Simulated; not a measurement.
# Ag2In4, r2SCAN: a self-consistent calculation at fixed positions

Program: an electronic-structure code (development build), plane waves with its own PAW datasets. The cell is strained, with displaced atoms. It was generated, and needn't be a real material.

## Input

Lengths are in Å, energies in eV and positions fractional. Keys for the starting density, mixing and convergence are left out.

```yaml
crystal:
  lattice:
    - [-0.049591, 0.008197, 5.562306]
    - [3.405166, -3.345481, 2.745737]
    - [3.552477, 3.443201, -2.806522]
  atoms:
    - { symbol: Ag, position: [0.286983, 0.020914, 0.989263] }
    - { symbol: Ag, position: [0.722042, 0.029854, 0.930237] }
    - { symbol: In, position: [0.650548, 0.516165, 0.79815] }
    - { symbol: In, position: [0.108073, 0.224479, 0.489466] }
    - { symbol: In, position: [0.410403, 0.426508, 0.238007] }
    - { symbol: In, position: [0.96906, 0.780379, 0.585777] }
kpoints:
  mp_grid: { grid: [4, 4, 4], shift: [0.5, 0.0, 0.5] }
magnetization:
  spin_polarized: false
scf:
  occupations: { method: fermi_dirac }
  lower_state_search: "off"
hamiltonian:
  pseudopotentials: { kind: paw }
  xc: r2scan
basis:
  ecutwfc: 500
```

## Result

- Free energy: -37654.3269 eV per cell, -6275.7211 eV per atom (its zero depends on the PAW datasets)
- Energy extrapolated to zero smearing: -37654.2929 eV per cell
- Valence electrons: 90
- k-points at the start of the run: 32
- Spin: not polarised

Electrons near each atom are the smooth valence density's integral over a sphere (radii in Å: Ag 1.40, In 1.40). The spheres may overlap, only waves up to 11 Å⁻¹ are summed, and the values aren't ionic charges.

| Atom | Electrons |
|---|---|
| Ag 1 | 18.26 |
| Ag 2 | 18.21 |
| In 3 | 11.51 |
| In 4 | 11.49 |
| In 5 | 11.51 |
| In 6 | 11.54 |

Long-wave Fourier components of the smooth valence density, as its integral over the cell times exp(-iG·r), in electrons:

| h k l | d, Å | Re | Im |
|---|---|---|---|
| 0 0 1 | 4.931 | 15.4 | 12.1 |
| 0 1 0 | 4.793 | 15.8 | -8.64 |
| 1 0 -1 | 4.382 | -4.54 | -0.56 |
| 1 0 0 | 4.311 | -3.07 | -1.33 |
| 1 1 0 | 4.306 | -0.27 | 2.15 |
| 1 1 -1 | 4.297 | -3.82 | -1.82 |
| 0 1 1 | 3.477 | 12.1 | 3.99 |
| 0 1 -1 | 3.397 | 28.1 | -9.87 |
| 2 1 -1 | 2.781 | 4.64 | 6.25 |
| 1 0 -2 | 2.746 | 23.1 | 0.08 |
| 1 1 1 | 2.712 | 4.03 | -1.85 |
| 1 1 -2 | 2.705 | -17.3 | -7.47 |
| 1 -1 -1 | 2.701 | -15.6 | 1.00 |
| 1 0 1 | 2.694 | -31.1 | 7.56 |

This state isn't known to be the ground state.
